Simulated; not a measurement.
# La2Ni4, PBE: a self-consistent calculation at fixed positions

Program: an electronic-structure code (development build), plane waves with its own PAW datasets. The cell matches entry 1537960 of the Crystallography Open Database, at 1.022 times its volume per atom.

## Input

Lengths are in Å, energies in eV and positions fractional. Keys for the starting density, mixing and convergence are left out.

```yaml
crystal:
  lattice:
    - [0.0, 3.72048352, 3.72048352]
    - [3.72048352, 0.0, 3.72048352]
    - [3.72048352, 3.72048352, 0.0]
  atoms:
    - { symbol: La, position: [0.0, 0.0, 0.0] }
    - { symbol: La, position: [0.25, 0.25, 0.25] }
    - { symbol: Ni, position: [0.625, 0.625, 0.625] }
    - { symbol: Ni, position: [0.125, 0.625, 0.625] }
    - { symbol: Ni, position: [0.625, 0.625, 0.125] }
    - { symbol: Ni, position: [0.625, 0.125, 0.625] }
kpoints:
  mp_grid: { grid: [4, 4, 4], shift: [0.0, 0.0, 0.0] }
magnetization:
  spin_polarized: false
scf:
  occupations: { method: fermi_dirac }
  lower_state_search: "off"
hamiltonian:
  pseudopotentials: { kind: paw }
  xc: pbe
basis:
  ecutwfc: 420
```

## Result

- Free energy: -35860.9996 eV per cell, -5976.8333 eV per atom (its zero depends on the PAW datasets)
- Energy extrapolated to zero smearing: -35860.9383 eV per cell
- Valence electrons: 94
- k-points at the start of the run: 8
- Spin: not polarised

Electrons near each atom are the smooth valence density's integral over a sphere (radii in Å: La 1.40, Ni 1.38). The spheres may overlap, only waves up to 11 Å⁻¹ are summed, and the values aren't ionic charges.

| Atom | Electrons |
|---|---|
| La 1 | 8.44 |
| La 2 | 8.44 |
| Ni 3 | 17.54 |
| Ni 4 | 17.54 |
| Ni 5 | 17.54 |
| Ni 6 | 17.54 |

Long-wave Fourier components of the smooth valence density, as its integral over the cell times exp(-iG·r), in electrons:

| h k l | d, Å | Re | Im |
|---|---|---|---|
| 0 0 1 | 4.296 | -15.6 | 15.6 |
| 0 1 0 | 4.296 | -15.6 | 15.6 |
| 1 0 0 | 4.296 | -15.6 | 15.6 |
| 1 1 1 | 4.296 | -15.6 | -15.6 |
| 1 2 1 | 2.631 | 6.14 | 0.00 |
| 2 1 1 | 2.631 | 6.14 | 0.00 |
| 0 1 -1 | 2.631 | 6.14 | 0.00 |
| 1 0 -1 | 2.631 | 6.14 | 0.00 |
| 1 1 2 | 2.631 | 6.14 | 0.00 |
| 1 -1 0 | 2.631 | 6.14 | 0.00 |
| 0 1 2 | 2.244 | 18.2 | 18.2 |
| 0 2 1 | 2.244 | 18.2 | 18.2 |
| 1 0 2 | 2.244 | 18.2 | 18.2 |
| 1 1 -1 | 2.244 | 18.2 | -18.2 |

This state isn't known to be the ground state.
